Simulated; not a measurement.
# Si4Cu4Pr4, PBE: a self-consistent calculation at fixed positions

Program: an electronic-structure code (development build), plane waves with its own PAW datasets. The cell is a slab in vacuum. It was generated, and needn't be a real material.

## Input

Lengths are in Å, energies in eV and positions fractional. Keys for the starting density, mixing and convergence are left out.

```yaml
crystal:
  lattice:
    - [4.47923, 0.0, 0.0]
    - [-2.331445, 3.705313, 0.0]
    - [0.0, 0.0, 25.54246]
  atoms:
    - { symbol: Si, position: [0.403936, 0.709469, 0.117405] }
    - { symbol: Si, position: [0.336049, 0.751237, 0.428046] }
    - { symbol: Si, position: [0.608099, 0.35778, 0.276591] }
    - { symbol: Si, position: [0.678105, 0.466945, 0.586215] }
    - { symbol: Cu, position: [0.286942, 0.698153, 0.275254] }
    - { symbol: Cu, position: [0.341641, 0.819636, 0.579525] }
    - { symbol: Cu, position: [0.643557, 0.358678, 0.11693] }
    - { symbol: Cu, position: [0.698057, 0.42277, 0.429877] }
    - { symbol: Pr, position: [0.986942, 0.048999, 0.192437] }
    - { symbol: Pr, position: [0.982978, 0.099448, 0.506453] }
    - { symbol: Pr, position: [0.994068, 0.001696, 0.037098] }
    - { symbol: Pr, position: [0.996211, 0.094698, 0.34228] }
kpoints:
  mp_grid: { grid: [5, 5, 1], shift: [0.0, 0.0, 0.0] }
magnetization:
  spin_polarized: false
scf:
  occupations: { method: fermi_dirac }
  lower_state_search: "off"
hamiltonian:
  pseudopotentials: { kind: paw }
  xc: pbe
basis:
  ecutwfc: 420
```

## Result

- Free energy: -56782.5165 eV per cell, -4731.8764 eV per atom (its zero depends on the PAW datasets)
- Energy extrapolated to zero smearing: -56781.5001 eV per cell
- Valence electrons: 144
- k-points at the start of the run: 13
- Spin: not polarised

Electrons near each atom are the smooth valence density's integral over a sphere (radii in Å: Si 1.40, Cu 1.40, Pr 1.40). The spheres may overlap, only waves up to 11 Å⁻¹ are summed, and the values aren't ionic charges.

| Atom | Electrons |
|---|---|
| Si 1 | 3.33 |
| Si 2 | 3.23 |
| Si 3 | 3.33 |
| Si 4 | 3.05 |
| Cu 5 | 18.59 |
| Cu 6 | 18.42 |
| Cu 7 | 18.60 |
| Cu 8 | 18.50 |
| Pr 9 | 10.37 |
| Pr 10 | 10.34 |
| Pr 11 | 10.36 |
| Pr 12 | 10.39 |

Long-wave Fourier components of the smooth valence density, as the integral over the cell of the density times exp(-iG·r), in electrons:

| h k l | d, Å | Re | Im |
|---|---|---|---|
| 0 0 1 | 25.543 | -30.2 | -61.7 |
| 0 0 2 | 12.771 | 16.0 | -20.4 |
| 0 0 3 | 8.514 | -10.7 | -0.33 |
| 0 0 4 | 6.386 | -6.31 | -22.4 |
| 0 0 5 | 5.109 | -2.21 | -3.75 |
| 0 0 6 | 4.257 | -29.5 | 20.0 |
| 1 -1 0 | 3.875 | -11.3 | -9.07 |
| 1 -1 1 | 3.831 | 14.0 | -6.67 |
| 1 -1 -1 | 3.831 | 20.2 | -1.83 |
| 1 0 0 | 3.791 | -2.77 | 0.74 |
| 1 0 1 | 3.750 | 9.95 | 4.92 |
| 1 0 -1 | 3.750 | -1.17 | 12.0 |
| 1 -1 2 | 3.708 | 0.42 | -8.62 |
| 1 -1 -2 | 3.708 | 11.3 | -22.0 |

This state isn't known to be the ground state. Spin polarisation was switched off, and a magnetic state may lie much lower.
